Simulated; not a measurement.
# In2S2, PBE: a self-consistent calculation at fixed positions

Program: an electronic-structure code (development build), plane waves with its own PAW datasets. The cell is a known structure type with other elements put in, then strained and with its atoms displaced. It was generated, and needn't be a real material.

## Input

Lengths are in Å, energies in eV and positions fractional. Keys for the starting density, mixing and convergence are left out.

```yaml
crystal:
  lattice:
    - [4.171291, -0.004285, 0.049709]
    - [-2.089357, 3.632456, -0.05296]
    - [0.081412, -0.053152, 6.837657]
  atoms:
    - { symbol: In, position: [0.337854, 0.673055, 0.999679] }
    - { symbol: In, position: [0.685187, 0.337842, 0.494195] }
    - { symbol: S, position: [0.327297, 0.628981, 0.369887] }
    - { symbol: S, position: [0.688248, 0.325033, 0.878852] }
kpoints:
  mp_grid: { grid: [5, 5, 3], shift: [0.0, 0.5, 0.5] }
magnetization:
  spin_polarized: false
scf:
  occupations: { method: fermi_dirac, width: 0.0161 }
  lower_state_search: "off"
hamiltonian:
  pseudopotentials: { kind: paw }
  xc: pbe
basis:
  ecutwfc: 420
```

## Result

- Free energy: -13000.2280 eV per cell, -3250.0570 eV per atom (its zero depends on the PAW datasets)
- Energy extrapolated to zero smearing: -13000.2262 eV per cell
- Valence electrons: 38
- k-points at the start of the run: 38
- Spin: not polarised

Electrons near each atom are the smooth valence density's integral over a sphere (radii in Å: In 1.40, S 1.32). The spheres may overlap, only waves up to 11 Å⁻¹ are summed, and the values aren't ionic charges.

| Atom | Electrons |
|---|---|
| In 1 | 11.51 |
| In 2 | 11.51 |
| S 3 | 5.39 |
| S 4 | 5.36 |

Long-wave Fourier components of the smooth valence density, as its integral over the cell times exp(-iG·r), in electrons:

| h k l | d, Å | Re | Im |
|---|---|---|---|
| 0 0 1 | 6.836 | 0.20 | -0.60 |
| 0 1 0 | 3.630 | -12.6 | -0.29 |
| 1 -1 0 | 3.619 | -12.8 | 0.99 |
| 1 0 0 | 3.614 | -10.9 | 0.71 |
| 0 0 2 | 3.418 | 16.6 | 7.05 |
| 1 -1 1 | 3.237 | 3.11 | 9.41 |
| 0 1 -1 | 3.227 | -2.23 | 9.82 |
| 1 0 1 | 3.212 | -4.39 | -10.0 |
| 0 1 1 | 3.186 | 3.97 | 11.2 |
| 1 0 -1 | 3.178 | 2.59 | -10.6 |
| 1 -1 -1 | 3.162 | -3.48 | 10.3 |
| 1 -1 2 | 2.521 | -6.97 | -1.95 |
| 0 1 -2 | 2.508 | -6.91 | 2.36 |
| 1 0 2 | 2.499 | -6.29 | -1.08 |

This state isn't known to be the ground state.
